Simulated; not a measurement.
# Au2Ti2, PBE: a self-consistent calculation at fixed positions

Program: an electronic-structure code (development build), plane waves with its own PAW datasets. The cell is strained, with displaced atoms. It was generated, and needn't be a real material.

## Input

Lengths are in Å, energies in eV and positions fractional. Keys for the starting density, mixing and convergence are left out.

```yaml
crystal:
  lattice:
    - [6.534748, -0.040488, -0.082522]
    - [-0.020244, 3.23696, 0.030926]
    - [-0.041261, 0.030926, 3.246875]
  atoms:
    - { symbol: Au, position: [0.01104, 0.000915, 0.994178] }
    - { symbol: Au, position: [0.50773, 0.997031, 0.007969] }
    - { symbol: Ti, position: [0.244421, 0.513068, 0.505613] }
    - { symbol: Ti, position: [0.756001, 0.495172, 0.49872] }
kpoints:
  mp_grid: { grid: [3, 6, 6], shift: [0.0, 0.5, 0.0] }
magnetization:
  spin_polarized: false
scf:
  occupations: { method: gaussian, width: 0.0838 }
  lower_state_search: "off"
hamiltonian:
  pseudopotentials: { kind: paw }
  xc: pbe
basis:
  ecutwfc: 420
```

## Result

- Free energy: -31299.2296 eV per cell, -7824.8074 eV per atom (its zero depends on the PAW datasets)
- Energy extrapolated to zero smearing: -31299.2158 eV per cell
- Valence electrons: 62
- k-points at the start of the run: 54
- Spin: not polarised

Electrons near each atom are the smooth valence density's integral over a sphere (radii in Å: Au 1.40, Ti 1.40). The spheres may overlap, only waves up to 11 Å⁻¹ are summed, and the values aren't ionic charges.

| Atom | Electrons |
|---|---|
| Au 1 | 18.03 |
| Au 2 | 17.98 |
| Ti 3 | 10.83 |
| Ti 4 | 10.80 |

Long-wave Fourier components of the smooth valence density, as its integral over the cell times exp(-iG·r), in electrons:

| h k l | d, Å | Re | Im |
|---|---|---|---|
| 1 0 0 | 6.533 | 0.74 | -0.35 |
| 2 0 0 | 3.266 | 9.49 | -2.94 |
| 0 0 1 | 3.246 | 9.56 | 0.04 |
| 0 1 0 | 3.236 | 9.60 | 0.57 |
| 1 0 -1 | 2.936 | -0.91 | -1.25 |
| 1 -1 0 | 2.914 | -1.32 | 0.01 |
| 1 1 0 | 2.886 | 0.24 | -0.52 |
| 1 0 1 | 2.878 | -0.17 | 0.75 |
| 2 0 -1 | 2.332 | 28.9 | -1.83 |
| 0 1 1 | 2.314 | 28.8 | -0.45 |
| 2 -1 0 | 2.313 | 28.6 | -1.91 |
| 2 1 0 | 2.285 | 28.3 | -2.23 |
| 2 0 1 | 2.274 | 28.1 | -2.31 |
| 0 1 -1 | 2.270 | 28.1 | 0.09 |

This state isn't known to be the ground state.
